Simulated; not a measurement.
# Er7H2Ir2, LDA +U: a self-consistent calculation at fixed positions

Program: an electronic-structure code (development build), plane waves with its own PAW datasets. The cell is a known structure type with other elements put in, then strained and with its atoms displaced. It was generated, and needn't be a real material.

## Input

Lengths are in Å, energies in eV and positions fractional. Keys for the starting density, mixing and convergence are left out.

```yaml
crystal:
  lattice:
    - [0.022857, 3.525136, -0.035369]
    - [6.981733, -1.760361, 4.610425]
    - [7.046822, 1.851754, -4.679092]
  atoms:
    - { symbol: Er, position: [0.373703, 0.838249, 0.18147] }
    - { symbol: Er, position: [0.996066, 0.154357, 0.207247] }
    - { symbol: Er, position: [0.917444, 0.748612, 0.881079] }
    - { symbol: Er, position: [0.570097, 0.73263, 0.552883] }
    - { symbol: Er, position: [0.657713, 0.446971, 0.264847] }
    - { symbol: Er, position: [0.717175, 0.118879, 0.665887] }
    - { symbol: Er, position: [0.689814, 0.351424, 0.893529] }
    - { symbol: H, position: [0.009455, 0.094184, 0.924398] }
    - { symbol: H, position: [0.949379, 0.476432, 0.499406] }
    - { symbol: Ir, position: [0.267869, 0.975028, 0.479705] }
    - { symbol: Ir, position: [0.206383, 0.519867, 0.015635] }
  symmetry: { detect: false, time_reversal: true }
kpoints:
  mp_grid: { grid: [6, 3, 3], shift: [0.5, 0.0, 0.0] }
magnetization:
  spin_polarized: true
scf:
  occupations: { method: fermi_dirac }
  lower_state_search: "off"
hamiltonian:
  pseudopotentials: { kind: paw }
  xc: lda
  hubbard:
    projectors: all-electron-ortho-atomic
    sites: [{ species: Ir, l: d, u_eff: 2.16 }]
basis:
  ecutwfc: 420
```

## Result

- Free energy: -106395.8156 eV per cell, -9672.3469 eV per atom (its zero depends on the PAW datasets)
- Energy extrapolated to zero smearing: -106394.5104 eV per cell
- Valence electrons: 190
- k-points at the start of the run: 27
- Spin: collinear
- Total spin moment of the cell: about 16.6 μB

Electrons near each atom are the smooth valence density's integral over a sphere (radii in Å: Er 1.40, H 0.66, Ir 1.40). The spheres may overlap, only waves up to 11 Å⁻¹ are summed, and the values aren't ionic charges. The spin moments are the program's own, from other spheres that don't overlap.

| Atom | Electrons | Spin moment, μB |
|---|---|---|
| Er 1 | 20.03 | 2.34 |
| Er 2 | 20.27 | 2.40 |
| Er 3 | 20.40 | 2.42 |
| Er 4 | 20.26 | 2.46 |
| Er 5 | 20.34 | 2.42 |
| Er 6 | 20.02 | 2.33 |
| Er 7 | 20.22 | 2.34 |
| H 8 | 0.55 | -0.01 |
| H 9 | 0.54 | 0.00 |
| Ir 10 | 16.25 | 0.08 |
| Ir 11 | 16.60 | 0.07 |

Long-wave Fourier components of the smooth valence density, as its integral over the cell times exp(-iG·r), in electrons:

| h k l | d, Å | Re | Im |
|---|---|---|---|
| 0 0 1 | 7.757 | 13.4 | -10.9 |
| 0 1 0 | 7.691 | 3.20 | 8.03 |
| 0 1 1 | 7.014 | -39.1 | -4.67 |
| 0 1 -1 | 4.626 | -26.2 | -9.14 |
| 0 1 2 | 4.189 | -7.35 | 0.05 |
| 0 2 1 | 4.158 | 7.92 | -4.35 |
| 0 0 2 | 3.878 | -6.24 | -8.76 |
| 0 2 0 | 3.845 | -12.2 | 5.42 |
| 0 2 2 | 3.507 | -25.4 | 2.47 |
| 1 0 1 | 3.429 | -3.80 | -0.77 |
| 1 -1 0 | 3.408 | -15.6 | -3.41 |
| 1 -1 1 | 3.315 | -1.22 | -15.0 |
| 1 0 0 | 3.273 | -9.99 | 24.5 |
| 0 1 -2 | 3.018 | -9.14 | 48.6 |

This state isn't known to be the ground state. An open f shell has many self-consistent states, and a run often ends in a higher one.
